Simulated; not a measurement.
# CrKP2S7, PBE: a self-consistent calculation at fixed positions

Program: an electronic-structure code (development build), plane waves with its own PAW datasets. The cell is strained, with displaced atoms. It was generated, and needn't be a real material.

## Input

Lengths are in Å, energies in eV and positions fractional. Keys for the starting density, mixing and convergence are left out.

```yaml
crystal:
  lattice:
    - [4.178609, 4.817472, -0.053589]
    - [4.004343, -4.662664, -0.096197]
    - [0.951186, -0.01184, -6.492963]
  atoms:
    - { symbol: Cr, position: [0.517036, 0.470618, 0.995333] }
    - { symbol: K, position: [0.121532, 0.894907, 0.491252] }
    - { symbol: P, position: [0.046048, 0.325962, 0.896369] }
    - { symbol: P, position: [0.6355, 0.984949, 0.096254] }
    - { symbol: S, position: [0.777716, 0.461947, 0.736917] }
    - { symbol: S, position: [0.503134, 0.205321, 0.227772] }
    - { symbol: S, position: [0.54727, 0.828738, 0.805232] }
    - { symbol: S, position: [0.182214, 0.478798, 0.182308] }
    - { symbol: S, position: [0.342876, 0.363301, 0.728339] }
    - { symbol: S, position: [0.65912, 0.702884, 0.256829] }
    - { symbol: S, position: [0.965622, 0.983037, 0.027583] }
kpoints:
  mp_grid: { grid: [3, 3, 3], shift: [0.5, 0.0, 0.0] }
magnetization:
  spin_polarized: false
scf:
  occupations: { method: fermi_dirac }
  lower_state_search: "off"
hamiltonian:
  pseudopotentials: { kind: paw }
  xc: pbe
basis:
  ecutwfc: 420
```

## Result

- Free energy: -12743.2907 eV per cell, -1158.4810 eV per atom (its zero depends on the PAW datasets)
- Energy extrapolated to zero smearing: -12743.1558 eV per cell
- Valence electrons: 75
- k-points at the start of the run: 14
- Spin: not polarised

Electrons near each atom are the smooth valence density's integral over a sphere (radii in Å: Cr 1.40, K 1.40, P 1.39, S 1.32). The spheres may overlap, only waves up to 11 Å⁻¹ are summed, and the values aren't ionic charges.

| Atom | Electrons |
|---|---|
| Cr 1 | 13.99 |
| K 2 | 7.81 |
| P 3 | 4.88 |
| P 4 | 5.60 |
| S 5 | 5.30 |
| S 6 | 5.75 |
| S 7 | 5.24 |
| S 8 | 5.23 |
| S 9 | 5.48 |
| S 10 | 5.55 |
| S 11 | 5.50 |

Long-wave Fourier components of the smooth valence density, as its integral over the cell times exp(-iG·r), in electrons:

| h k l | d, Å | Re | Im |
|---|---|---|---|
| 0 0 1 | 6.474 | 19.5 | -0.58 |
| 1 0 0 | 6.263 | -13.3 | 0.92 |
| 0 1 0 | 6.031 | -10.0 | -1.33 |
| 1 0 1 | 4.799 | -12.6 | 7.96 |
| 1 -1 0 | 4.737 | 17.2 | -1.81 |
| 0 1 1 | 4.725 | -8.93 | -12.0 |
| 1 0 -1 | 4.253 | -12.2 | 5.49 |
| 0 1 -1 | 4.155 | -13.1 | -1.94 |
| 1 1 0 | 4.035 | 7.80 | 2.54 |
| 1 -1 -1 | 3.841 | 10.3 | 9.13 |
| 1 -1 1 | 3.805 | 9.76 | 9.24 |
| 1 1 1 | 3.707 | 11.5 | 4.47 |
| 0 0 2 | 3.237 | 3.30 | -1.87 |
| 1 1 -1 | 3.198 | -2.58 | 1.89 |

This state isn't known to be the ground state.
